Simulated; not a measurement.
# YbMg, r2SCAN: a self-consistent calculation at fixed positions

Program: an electronic-structure code (development build), plane waves with its own PAW datasets. The cell is a known structure type with other elements put in, then strained and with its atoms displaced. It was generated, and needn't be a real material.

## Input

Lengths are in Å, energies in eV and positions fractional. Keys for the starting density, mixing and convergence are left out.

```yaml
crystal:
  lattice:
    - [3.60154, -0.038376, -0.010879]
    - [-0.038376, 3.829636, -0.041362]
    - [-0.010879, -0.041362, 3.686639]
  atoms:
    - { symbol: Yb, position: [0.447924, 0.525613, 0.501294] }
    - { symbol: Mg, position: [0.012018, 0.981025, 0.992577] }
kpoints:
  mp_grid: { grid: [5, 5, 5], shift: [0.5, 0.0, 0.0] }
magnetization:
  spin_polarized: false
scf:
  occupations: { method: fermi_dirac }
  lower_state_search: standard
hamiltonian:
  pseudopotentials: { kind: paw }
  xc: r2scan
basis:
  ecutwfc: 500
```

## Result

- Free energy: -15732.2286 eV per cell, -7866.1143 eV per atom (its zero depends on the PAW datasets)
- Energy extrapolated to zero smearing: -15732.1754 eV per cell
- Valence electrons: 34
- k-points at the start of the run: 63
- Spin: not polarised

Electrons near each atom are the smooth valence density's integral over a sphere (radii in Å: Yb 1.40, Mg 1.40). The spheres may overlap, only waves up to 11 Å⁻¹ are summed, and the values aren't ionic charges.

| Atom | Electrons |
|---|---|
| Yb 1 | 22.05 |
| Mg 2 | 9.01 |

Long-wave Fourier components of the smooth valence density, as its integral over the cell times exp(-iG·r), in electrons:

| h k l | d, Å | Re | Im |
|---|---|---|---|
| 0 1 0 | 3.828 | -10.5 | 3.92 |
| 0 0 1 | 3.686 | -10.5 | 0.51 |
| 1 0 0 | 3.601 | -9.42 | -6.39 |
| 0 1 -1 | 2.685 | 21.8 | -1.84 |
| 1 -1 0 | 2.651 | 19.9 | 5.83 |
| 0 1 1 | 2.626 | 21.4 | -1.44 |
| 1 1 0 | 2.596 | 21.4 | 2.77 |
| 1 0 -1 | 2.584 | 20.6 | 4.11 |
| 1 0 1 | 2.568 | 20.7 | 4.48 |
| 1 -1 1 | 2.163 | -5.61 | -6.88 |
| 1 1 -1 | 2.142 | -6.73 | -2.25 |
| 1 -1 -1 | 2.141 | -5.54 | -7.55 |
| 1 1 1 | 2.103 | -6.62 | -1.46 |
| 0 2 0 | 1.914 | 16.3 | -2.29 |

This state isn't known to be the ground state.
